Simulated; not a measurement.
# Bi2Ni2, PBE +U with spin-orbit coupling: a self-consistent calculation at fixed positions

Program: an electronic-structure code (development build), plane waves with its own PAW datasets. The cell is a known structure type with other elements put in, then strained and with its atoms displaced. It was generated, and needn't be a real material.

## Input

Lengths are in Å, energies in eV and positions fractional. Keys for the starting density, mixing and convergence are left out.

```yaml
crystal:
  lattice:
    - [4.484854, -0.038756, -0.045149]
    - [-2.275991, 3.748544, 0.051107]
    - [-0.056462, 0.041202, 5.402507]
  atoms:
    - { symbol: Bi, position: [0.294896, 0.573517, 0.29539] }
    - { symbol: Bi, position: [0.717653, 0.281886, 0.797371] }
    - { symbol: Ni, position: [0.092287, 0.998368, 0.010166] }
    - { symbol: Ni, position: [0.074673, 0.998997, 0.468696] }
kpoints:
  mp_grid: { grid: [5, 5, 4], shift: [0.5, 0.0, 0.0] }
magnetization:
  noncollinear: true
  spin_orbit: true
scf:
  occupations: { method: fermi_dirac }
hamiltonian:
  pseudopotentials: { kind: paw_fr }
  xc: pbe
  hubbard:
    projectors: all-electron-ortho-atomic
    sites: [{ species: Ni, l: d, u_eff: 3.91 }]
basis:
  ecutwfc: 420
```

## Result

- Free energy: -36552.4685 eV per cell, -9138.1171 eV per atom (its zero depends on the PAW datasets)
- Energy extrapolated to zero smearing: -36552.4266 eV per cell
- Valence electrons: 66
- k-points at the start of the run: 51
- Spin: spinor wavefunctions, with every site's spin moment under 0.01 μB

Electrons near each atom are the smooth valence density's integral over a sphere (radii in Å: Bi 1.40, Ni 1.38). The spheres may overlap, only waves up to 11 Å⁻¹ are summed, and the values aren't ionic charges.

| Atom | Electrons |
|---|---|
| Bi 1 | 12.93 |
| Bi 2 | 12.81 |
| Ni 3 | 17.55 |
| Ni 4 | 17.66 |

Eigenvalues of the Hubbard occupation matrices (spin and orbital together):

- Ni 3 3d: 0.86 0.86 0.88 0.88 0.90 0.90 0.96 0.96 0.96 0.96
- Ni 4 3d: 0.86 0.86 0.89 0.89 0.90 0.90 0.95 0.95 0.96 0.96

Long-wave Fourier components of the smooth valence density, as its integral over the cell times exp(-iG·r), in electrons:

| h k l | d, Å | Re | Im |
|---|---|---|---|
| 0 0 1 | 5.401 | 0.43 | -4.30 |
| 1 -1 0 | 3.872 | 15.2 | -9.50 |
| 1 0 0 | 3.813 | 21.3 | -14.9 |
| 0 1 0 | 3.728 | 19.4 | -4.93 |
| 1 -1 -1 | 3.186 | -11.7 | 4.34 |
| 1 0 -1 | 3.129 | 16.6 | 5.71 |
| 1 -1 1 | 3.110 | 6.64 | -13.7 |
| 1 0 1 | 3.101 | -17.3 | 0.56 |
| 0 1 1 | 3.090 | 12.9 | -1.49 |
| 0 1 -1 | 3.047 | -9.17 | -4.96 |
| 0 0 2 | 2.701 | 13.1 | 11.1 |
| 1 -1 -2 | 2.242 | 24.3 | -13.3 |
| 2 -1 0 | 2.242 | 19.6 | -24.8 |
| 1 0 -2 | 2.214 | 19.9 | -12.3 |

This state isn't known to be the ground state.
